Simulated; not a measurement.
# LuKS2, PBE: a self-consistent calculation at fixed positions

Program: an electronic-structure code (development build), plane waves with its own PAW datasets. The cell matches entry 2105802 of the Crystallography Open Database, at 0.972 times its volume per atom.

## Input

Lengths are in Å, energies in eV and positions fractional. Keys for the starting density, mixing and convergence are left out.

```yaml
crystal:
  lattice:
    - [3.91166, 0.0, 0.0]
    - [-1.95583, 3.387603, 0.0]
    - [-1.95583, 1.129201, 7.221397]
  atoms:
    - { symbol: Lu, position: [0.5, 0.5, 0.5] }
    - { symbol: K, position: [0.0, 0.0, 0.0] }
    - { symbol: S, position: [0.23369, 0.76631, 0.70107] }
    - { symbol: S, position: [0.76631, 0.23369, 0.29893] }
kpoints:
  mp_grid: { grid: [5, 5, 3], shift: [0.0, 0.0, 0.0] }
magnetization:
  spin_polarized: false
scf:
  occupations: { method: cold, width: 0.1005 }
  lower_state_search: "off"
hamiltonian:
  pseudopotentials: { kind: paw }
  xc: pbe
basis:
  ecutwfc: 420
```

## Result

- Free energy: -18081.7249 eV per cell, -4520.4312 eV per atom (its zero depends on the PAW datasets)
- Energy extrapolated to zero smearing: -18081.7249 eV per cell
- Valence electrons: 46
- k-points at the start of the run: 24
- Spin: not polarised

Electrons near each atom are the smooth valence density's integral over a sphere (radii in Å: Lu 1.40, K 1.40, S 1.32). The spheres may overlap, only waves up to 11 Å⁻¹ are summed, and the values aren't ionic charges.

| Atom | Electrons |
|---|---|
| Lu 1 | 22.88 |
| K 2 | 7.88 |
| S 3 | 5.44 |
| S 4 | 5.44 |

Long-wave Fourier components of the smooth valence density, as its integral over the cell times exp(-iG·r), in electrons:

| h k l | d, Å | Re | Im |
|---|---|---|---|
| 0 0 1 | 7.221 | -18.3 | 0.00 |
| 0 0 2 | 3.611 | 18.9 | 0.00 |
| 0 1 0 | 3.347 | -12.0 | 0.00 |
| 1 0 0 | 3.347 | -12.0 | 0.00 |
| 1 -1 -1 | 3.347 | -12.0 | 0.00 |
| 0 1 1 | 3.233 | 17.3 | 0.00 |
| 1 0 -1 | 3.233 | 17.3 | 0.00 |
| 1 -1 0 | 3.233 | 17.3 | 0.00 |
| 1 0 1 | 2.872 | 26.2 | 0.00 |
| 1 -1 -2 | 2.872 | 26.2 | 0.00 |
| 0 1 -1 | 2.872 | 26.2 | 0.00 |
| 0 1 2 | 2.669 | -9.37 | 0.00 |
| 1 0 -2 | 2.669 | -9.37 | 0.00 |
| 1 -1 1 | 2.669 | -9.37 | 0.00 |

This state isn't known to be the ground state.
